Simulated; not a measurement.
# Cu4Bi4S8, a composed functional: a self-consistent calculation at fixed positions

Program: an electronic-structure code (development build), plane waves with its own PAW datasets. The cell is strained, with displaced atoms. It was generated, and needn't be a real material.

## Input

Lengths are in Å, energies in eV and positions fractional. Keys for the starting density, mixing and convergence are left out.

```yaml
crystal:
  lattice:
    - [6.100776, -0.032555, -0.000605]
    - [-0.020757, 3.881167, 0.017415]
    - [-0.001434, 0.064779, 14.41366]
  atoms:
    - { symbol: Cu, position: [0.759243, 0.749689, 0.175896] }
    - { symbol: Cu, position: [0.756194, 0.25216, 0.67242] }
    - { symbol: Cu, position: [0.248241, 0.753004, 0.337797] }
    - { symbol: Cu, position: [0.263605, 0.247743, 0.839413] }
    - { symbol: Bi, position: [0.24346, 0.250292, 0.061599] }
    - { symbol: Bi, position: [0.287417, 0.765501, 0.555971] }
    - { symbol: Bi, position: [0.755168, 0.223167, 0.437653] }
    - { symbol: Bi, position: [0.763655, 0.736935, 0.939634] }
    - { symbol: S, position: [0.629525, 0.239561, 0.09136] }
    - { symbol: S, position: [0.83727, 0.774554, 0.597257] }
    - { symbol: S, position: [0.158189, 0.266652, 0.42282] }
    - { symbol: S, position: [0.365435, 0.783431, 0.915149] }
    - { symbol: S, position: [0.125765, 0.727987, 0.18604] }
    - { symbol: S, position: [0.38242, 0.230078, 0.684117] }
    - { symbol: S, position: [0.616518, 0.79834, 0.324566] }
    - { symbol: S, position: [0.871036, 0.2327, 0.826593] }
kpoints:
  mp_grid: { grid: [3, 5, 2], shift: [0.5, 0.5, 0.5] }
magnetization:
  spin_polarized: false
scf:
  occupations: { method: fermi_dirac }
  lower_state_search: "off"
hamiltonian:
  pseudopotentials: { kind: paw }
  xc:
    exchange: { pbe: { weight: 1.0, kappa: 1.027, mu: 0.1715 } }
    correlation: pbesol
basis:
  ecutwfc: 420
```

## Result

- Free energy: -82951.3132 eV per cell, -5184.4571 eV per atom (its zero depends on the PAW datasets)
- Energy extrapolated to zero smearing: -82951.2972 eV per cell
- Valence electrons: 184
- k-points at the start of the run: 15
- Spin: not polarised

Electrons near each atom are the smooth valence density's integral over a sphere (radii in Å: Cu 1.40, Bi 1.40, S 1.32). The spheres may overlap, only waves up to 11 Å⁻¹ are summed, and the values aren't ionic charges.

| Atom | Electrons |
|---|---|
| Cu 1 | 18.65 |
| Cu 2 | 18.80 |
| Cu 3 | 18.73 |
| Cu 4 | 18.69 |
| Bi 5 | 12.79 |
| Bi 6 | 12.70 |
| Bi 7 | 12.80 |
| Bi 8 | 12.79 |
| S 9 | 5.44 |
| S 10 | 5.36 |
| S 11 | 5.47 |
| S 12 | 5.49 |
| S 13 | 5.37 |
| S 14 | 5.34 |
| S 15 | 5.43 |
| S 16 | 5.38 |

Long-wave Fourier components of the smooth valence density, as the integral over the cell of the density times exp(-iG·r), in electrons:

| h k l | d, Å | Re | Im |
|---|---|---|---|
| 0 0 1 | 14.413 | -0.34 | -0.56 |
| 0 0 2 | 7.207 | -2.65 | 3.59 |
| 1 0 0 | 6.101 | -2.37 | 0.36 |
| 1 0 -1 | 5.618 | 0.19 | 2.04 |
| 1 0 1 | 5.618 | -2.24 | -2.94 |
| 0 0 3 | 4.804 | -0.57 | 1.18 |
| 1 0 -2 | 4.657 | -31.7 | -5.08 |
| 1 0 2 | 4.656 | 29.0 | -5.51 |
| 0 1 0 | 3.881 | 4.72 | -0.20 |
| 1 0 -3 | 3.775 | -4.88 | 2.79 |
| 1 0 3 | 3.774 | -8.24 | 0.88 |
| 0 1 1 | 3.756 | 43.4 | -2.35 |
| 0 1 -1 | 3.739 | -49.3 | -2.76 |
| 0 0 4 | 3.603 | -37.5 | 6.57 |

This state isn't known to be the ground state.
